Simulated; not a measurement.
# F4Ge, a composed functional: a self-consistent calculation at fixed positions

Program: an electronic-structure code (development build), plane waves with its own PAW datasets. The cell is strained, with displaced atoms. It was generated, and needn't be a real material.

## Input

Lengths are in Å, energies in eV and positions fractional. Keys for the starting density, mixing and convergence are left out.

```yaml
crystal:
  lattice:
    - [-2.780164, 2.783362, 2.765321]
    - [2.745765, -2.781682, 2.729242]
    - [2.79691, 2.798429, -2.76364]
  atoms:
    - { symbol: F, position: [0.334524, 0.332563, 0.345893] }
    - { symbol: F, position: [0.652556, 0.007674, 0.000794] }
    - { symbol: F, position: [0.995008, 0.002534, 0.643855] }
    - { symbol: F, position: [0.017209, 0.631655, 0.980758] }
    - { symbol: Ge, position: [0.024146, 0.014484, 0.016815] }
kpoints:
  mp_grid: { grid: [3, 3, 3], shift: [0, 0, 0] }
magnetization:
  spin_polarized: false
scf:
  occupations: { method: fermi_dirac }
hamiltonian:
  pseudopotentials: { kind: paw }
  xc: { exchange: pbesol, correlation: pbesol, exx: { coeff: 0.392 } }
basis:
  ecutwfc: 420
```

## Result

The hybrid ran on the mesh above. Its free energy and density were then corrected to a 5×5×5 mesh, by adding the change that a PBEsol run showed between the two meshes.

- Free energy: -7489.5728 eV per cell, -1497.9146 eV per atom (its zero depends on the PAW datasets)
- Valence electrons: 42
- k-points at the start of the run: 14
- Spin: not polarised

Electrons near each atom are the smooth valence density's integral over a sphere (radii in Å: F 0.96, Ge 1.40). The spheres may overlap, only waves up to 11 Å⁻¹ are summed, and the values aren't ionic charges.

| Atom | Electrons |
|---|---|
| F 1 | 6.95 |
| F 2 | 6.76 |
| F 3 | 6.77 |
| F 4 | 6.75 |
| Ge 5 | 15.80 |

Long-wave Fourier components of the smooth valence density, as its integral over the cell times exp(-iG·r), in electrons:

| h k l | d, Å | Re | Im |
|---|---|---|---|
| 0 0 1 | 3.945 | 15.4 | -0.59 |
| 1 0 -1 | 3.926 | 15.4 | -1.37 |
| 1 -1 0 | 3.921 | 14.3 | 0.39 |
| 1 0 0 | 3.917 | 16.0 | -2.28 |
| 0 1 -1 | 3.914 | 15.3 | 0.62 |
| 0 1 0 | 3.878 | 15.5 | -2.12 |
| 1 -1 1 | 2.791 | -4.21 | -1.56 |
| 1 -1 -1 | 2.771 | -4.46 | 1.66 |
| 1 1 -1 | 2.747 | -1.78 | -1.15 |
| 0 1 -2 | 2.279 | 6.47 | 12.9 |
| 1 0 -2 | 2.276 | 5.62 | 10.7 |
| 2 -1 0 | 2.271 | 4.98 | -12.3 |
| 1 0 1 | 2.270 | 4.88 | 9.40 |
| 2 -1 -1 | 2.267 | 4.73 | -10.9 |

This state isn't known to be the ground state.
